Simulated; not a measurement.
# CdF2, r2SCAN: a self-consistent calculation at fixed positions

Program: an electronic-structure code (development build), plane waves with its own PAW datasets. The cell matches entry 9009006 of the Crystallography Open Database, at 1.012 times its volume per atom.

## Input

Lengths are in Å, energies in eV and positions fractional. Keys for the starting density, mixing and convergence are left out.

```yaml
crystal:
  lattice:
    - [0.0, 2.704828, 2.704828]
    - [2.704828, 0.0, 2.704828]
    - [2.704828, 2.704828, 0.0]
  atoms:
    - { symbol: Cd, position: [0.0, 0.0, 0.0] }
    - { symbol: F, position: [0.25, 0.25, 0.25] }
    - { symbol: F, position: [0.75, 0.75, 0.75] }
kpoints:
  mp_grid: { grid: [6, 6, 6], shift: [0.0, 0.0, 0.0] }
magnetization:
  spin_polarized: false
scf:
  occupations: { method: fermi_dirac, width: 0.0521 }
  lower_state_search: "off"
hamiltonian:
  pseudopotentials: { kind: paw }
  xc: r2scan
basis:
  ecutwfc: 500
```

## Result

- Free energy: -9889.3761 eV per cell, -3296.4587 eV per atom (its zero depends on the PAW datasets)
- Energy extrapolated to zero smearing: -9889.3761 eV per cell
- Valence electrons: 34
- k-points at the start of the run: 16
- Spin: not polarised

Electrons near each atom are the smooth valence density's integral over a sphere (radii in Å: Cd 1.40, F 0.96). The spheres may overlap, only waves up to 11 Å⁻¹ are summed, and the values aren't ionic charges.

| Atom | Electrons |
|---|---|
| Cd 1 | 18.49 |
| F 2 | 6.73 |
| F 3 | 6.73 |

Long-wave Fourier components of the smooth valence density, as its integral over the cell times exp(-iG·r), in electrons:

| h k l | d, Å | Re | Im |
|---|---|---|---|
| 0 0 1 | 3.123 | 13.8 | 0.00 |
| 0 1 0 | 3.123 | 13.8 | 0.00 |
| 1 0 0 | 3.123 | 13.8 | 0.00 |
| 1 1 1 | 3.123 | 13.8 | 0.00 |
| 0 1 1 | 2.705 | 2.12 | 0.00 |
| 1 0 1 | 2.705 | 2.12 | 0.00 |
| 1 1 0 | 2.705 | 2.12 | 0.00 |
| 1 2 1 | 1.913 | 16.5 | 0.00 |
| 2 1 1 | 1.913 | 16.5 | 0.00 |
| 0 1 -1 | 1.913 | 16.5 | 0.00 |
| 1 0 -1 | 1.913 | 16.5 | 0.00 |
| 1 1 2 | 1.913 | 16.5 | 0.00 |
| 1 -1 0 | 1.913 | 16.5 | 0.00 |
| 0 1 2 | 1.631 | 6.97 | 0.00 |

This state isn't known to be the ground state.
